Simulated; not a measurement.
# GeMn3, a composed functional: a self-consistent calculation at fixed positions

Program: an electronic-structure code (development build), plane waves with its own PAW datasets. The cell is a slab in vacuum. It was generated, and needn't be a real material.

## Input

Lengths are in Å, energies in eV and positions fractional. Keys for the starting density, mixing and convergence are left out.

```yaml
crystal:
  lattice:
    - [3.826599, 0.0, 0.0]
    - [0.05315, 3.910096, 0.0]
    - [0.0, 0.0, 11.940441]
  atoms:
    - { symbol: Ge, position: [0.993586, 0.000387, 0.245549] }
    - { symbol: Mn, position: [0.006067, 0.520487, 0.081451] }
    - { symbol: Mn, position: [0.491062, 0.004434, 0.085269] }
    - { symbol: Mn, position: [0.483058, 0.488092, 0.241232] }
kpoints:
  mp_grid: { grid: [5, 5, 1], shift: [0.5, 0.0, 0.0] }
magnetization:
  spin_polarized: false
scf:
  occupations: { method: fermi_dirac }
  lower_state_search: "off"
hamiltonian:
  pseudopotentials: { kind: paw }
  xc: { exchange: r2scan, correlation: pbe }
basis:
  ecutwfc: 500
```

## Result

- Free energy: -16003.7556 eV per cell, -4000.9389 eV per atom (its zero depends on the PAW datasets)
- Energy extrapolated to zero smearing: -16003.6078 eV per cell
- Valence electrons: 59
- k-points at the start of the run: 13
- Spin: not polarised

Electrons near each atom are the smooth valence density's integral over a sphere (radii in Å: Ge 1.40, Mn 1.40). The spheres may overlap, only waves up to 11 Å⁻¹ are summed, and the values aren't ionic charges.

| Atom | Electrons |
|---|---|
| Ge 1 | 12.87 |
| Mn 2 | 14.14 |
| Mn 3 | 14.19 |
| Mn 4 | 14.18 |

Long-wave Fourier components of the smooth valence density, as the integral over the cell of the density times exp(-iG·r), in electrons:

| h k l | d, Å | Re | Im |
|---|---|---|---|
| 0 0 1 | 11.940 | 26.5 | -42.7 |
| 0 0 2 | 5.970 | -12.5 | -25.7 |
| 0 0 3 | 3.980 | -3.22 | -1.13 |
| 0 1 0 | 3.910 | -0.65 | 0.28 |
| 1 0 0 | 3.826 | -0.72 | -1.94 |
| 0 1 1 | 3.716 | -0.80 | 1.43 |
| 0 1 -1 | 3.716 | -0.16 | 0.51 |
| 1 0 1 | 3.644 | -1.64 | -0.07 |
| 1 0 -1 | 3.644 | 1.06 | -1.96 |
| 0 1 2 | 3.271 | 1.15 | 1.89 |
| 0 1 -2 | 3.271 | -0.56 | 0.97 |
| 1 0 2 | 3.221 | 0.10 | 1.27 |
| 1 0 -2 | 3.221 | 2.13 | -0.79 |
| 0 0 4 | 2.985 | 9.13 | -14.4 |

This state isn't known to be the ground state. Spin polarisation was switched off, and a magnetic state may lie much lower.
